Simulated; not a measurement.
# Cl6HfTe4, PBE: a self-consistent calculation at fixed positions

Program: an electronic-structure code (development build), plane waves with its own PAW datasets. The cell is disordered. It was generated, and needn't be a real material.

## Input

Lengths are in Å, energies in eV and positions fractional. Keys for the starting density, mixing and convergence are left out.

```yaml
crystal:
  lattice:
    - [6.853976, -0.423239, -0.645929]
    - [0.138925, 6.948492, -0.211484]
    - [-0.612854, 0.316607, 7.763488]
  atoms:
    - { symbol: Cl, position: [0.056321, 0.550621, 0.158922] }
    - { symbol: Cl, position: [0.784634, 0.714702, 0.396488] }
    - { symbol: Hf, position: [0.521518, 0.396724, 0.150149] }
    - { symbol: Cl, position: [0.864599, 0.048359, 0.183466] }
    - { symbol: Cl, position: [0.158702, 0.826172, 0.58971] }
    - { symbol: Cl, position: [0.520295, 0.375079, 0.736809] }
    - { symbol: Cl, position: [0.258579, 0.099724, 0.355606] }
    - { symbol: Te, position: [0.083125, 0.38673, 0.602968] }
    - { symbol: Te, position: [0.813661, 0.724819, 0.815779] }
    - { symbol: Te, position: [0.388105, 0.882862, 0.970378] }
    - { symbol: Te, position: [0.696486, 0.092818, 0.535889] }
kpoints:
  mp_grid: { grid: [3, 3, 3], shift: [0.5, 0.5, 0.5] }
magnetization:
  spin_polarized: false
scf:
  occupations: { method: fermi_dirac }
  lower_state_search: "off"
hamiltonian:
  pseudopotentials: { kind: paw }
  xc: pbe
basis:
  ecutwfc: 420
```

## Result

- Free energy: -50114.6452 eV per cell, -4555.8768 eV per atom (its zero depends on the PAW datasets)
- Energy extrapolated to zero smearing: -50114.4522 eV per cell
- Valence electrons: 132
- k-points at the start of the run: 14
- Spin: not polarised

Electrons near each atom are the smooth valence density's integral over a sphere (radii in Å: Cl 1.28, Hf 1.40, Te 1.40). The spheres may overlap, only waves up to 11 Å⁻¹ are summed, and the values aren't ionic charges.

| Atom | Electrons |
|---|---|
| Cl 1 | 6.04 |
| Cl 2 | 6.06 |
| Hf 3 | 23.27 |
| Cl 4 | 6.04 |
| Cl 5 | 6.05 |
| Cl 6 | 6.06 |
| Cl 7 | 6.03 |
| Te 8 | 13.73 |
| Te 9 | 13.70 |
| Te 10 | 13.76 |
| Te 11 | 13.72 |

Long-wave Fourier components of the smooth valence density, as its integral over the cell times exp(-iG·r), in electrons:

| h k l | d, Å | Re | Im |
|---|---|---|---|
| 0 0 1 | 7.675 | -0.33 | -1.79 |
| 0 1 0 | 6.948 | -7.10 | -4.03 |
| 1 0 0 | 6.787 | -12.6 | 11.1 |
| 1 0 -1 | 5.589 | -21.2 | -19.0 |
| 0 1 1 | 5.156 | -23.9 | 18.4 |
| 0 1 -1 | 5.146 | 6.77 | 8.89 |
| 1 -1 0 | 4.949 | 4.07 | -12.4 |
| 1 1 0 | 4.766 | -3.28 | 16.3 |
| 1 0 1 | 4.696 | -25.6 | 9.03 |
| 1 -1 -1 | 4.426 | 16.4 | -6.29 |
| 1 1 -1 | 4.287 | 6.54 | 10.7 |
| 1 -1 1 | 3.936 | -0.53 | -25.2 |
| 1 1 1 | 3.846 | 16.3 | -28.1 |
| 0 0 2 | 3.838 | 2.32 | -25.5 |

This state isn't known to be the ground state.
